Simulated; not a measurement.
# Pd2Ir4, PBE +U: a self-consistent calculation at fixed positions

Program: an electronic-structure code (development build), plane waves with its own PAW datasets. The cell is a known structure type with other elements put in, at an estimated volume. It was generated, and needn't be a real material.

## Input

Lengths are in Å, energies in eV and positions fractional. Keys for the starting density, mixing and convergence are left out.

```yaml
crystal:
  lattice:
    - [0.0, 2.7303772, 2.7303772]
    - [5.46075439, 0.0, 5.46075439]
    - [2.7303772, 2.7303772, 0.0]
  atoms:
    - { symbol: Pd, position: [0.0, 0.0, 0.0] }
    - { symbol: Pd, position: [0.0, 0.5, 0.0] }
    - { symbol: Ir, position: [0.25, 0.125, 0.25] }
    - { symbol: Ir, position: [0.25, 0.625, 0.25] }
    - { symbol: Ir, position: [0.75, 0.375, 0.75] }
    - { symbol: Ir, position: [0.75, 0.875, 0.75] }
kpoints:
  mp_grid: { grid: [6, 3, 6], shift: [0.0, 0.0, 0.0] }
magnetization:
  spin_polarized: false
scf:
  occupations: { method: fermi_dirac, width: 0.0196 }
hamiltonian:
  pseudopotentials: { kind: paw }
  xc: pbe
  hubbard:
    projectors: all-electron-ortho-atomic
    sites: [{ species: Pd, l: d, u: 2.36, j: 0.6 }]
basis:
  ecutwfc: 420
```

## Result

- Free energy: -61674.9416 eV per cell, -10279.1569 eV per atom (its zero depends on the PAW datasets)
- Energy extrapolated to zero smearing: -61674.9352 eV per cell
- Valence electrons: 104
- k-points at the start of the run: 16
- Spin: not polarised

Electrons near each atom are the smooth valence density's integral over a sphere (radii in Å: Pd 1.40, Ir 1.40). The spheres may overlap, only waves up to 11 Å⁻¹ are summed, and the values aren't ionic charges.

| Atom | Electrons |
|---|---|
| Pd 1 | 18.95 |
| Pd 2 | 18.95 |
| Ir 3 | 16.60 |
| Ir 4 | 16.60 |
| Ir 5 | 16.60 |
| Ir 6 | 16.60 |

Eigenvalues of the Hubbard occupation matrices (for one spin):

- Pd 1 4d: 0.85 0.85 0.85 0.99 0.99
- Pd 2 4d: 0.85 0.85 0.85 0.99 0.99

Long-wave Fourier components of the smooth valence density, as its integral over the cell times exp(-iG·r), in electrons:

| h k l | d, Å | Re | Im |
|---|---|---|---|
| 1 0 0 | 3.153 | 24.0 | 0.00 |
| 1 2 1 | 3.153 | 24.0 | 0.00 |
| 0 0 1 | 3.153 | 24.0 | 0.00 |
| 0 2 0 | 3.153 | 24.0 | 0.00 |
| 0 2 1 | 2.730 | -14.5 | 0.00 |
| 1 0 1 | 2.730 | -14.5 | 0.00 |
| 1 2 0 | 2.730 | -14.5 | 0.00 |
| 1 2 2 | 1.931 | 35.2 | 0.00 |
| 2 2 1 | 1.931 | 35.2 | 0.00 |
| 1 0 -1 | 1.931 | 35.2 | 0.00 |
| 0 2 -1 | 1.931 | 35.2 | 0.00 |
| 1 4 1 | 1.931 | 35.2 | 0.00 |
| 1 -2 0 | 1.931 | 35.2 | 0.00 |
| 2 2 2 | 1.647 | 10.3 | 0.00 |

This state isn't known to be the ground state.
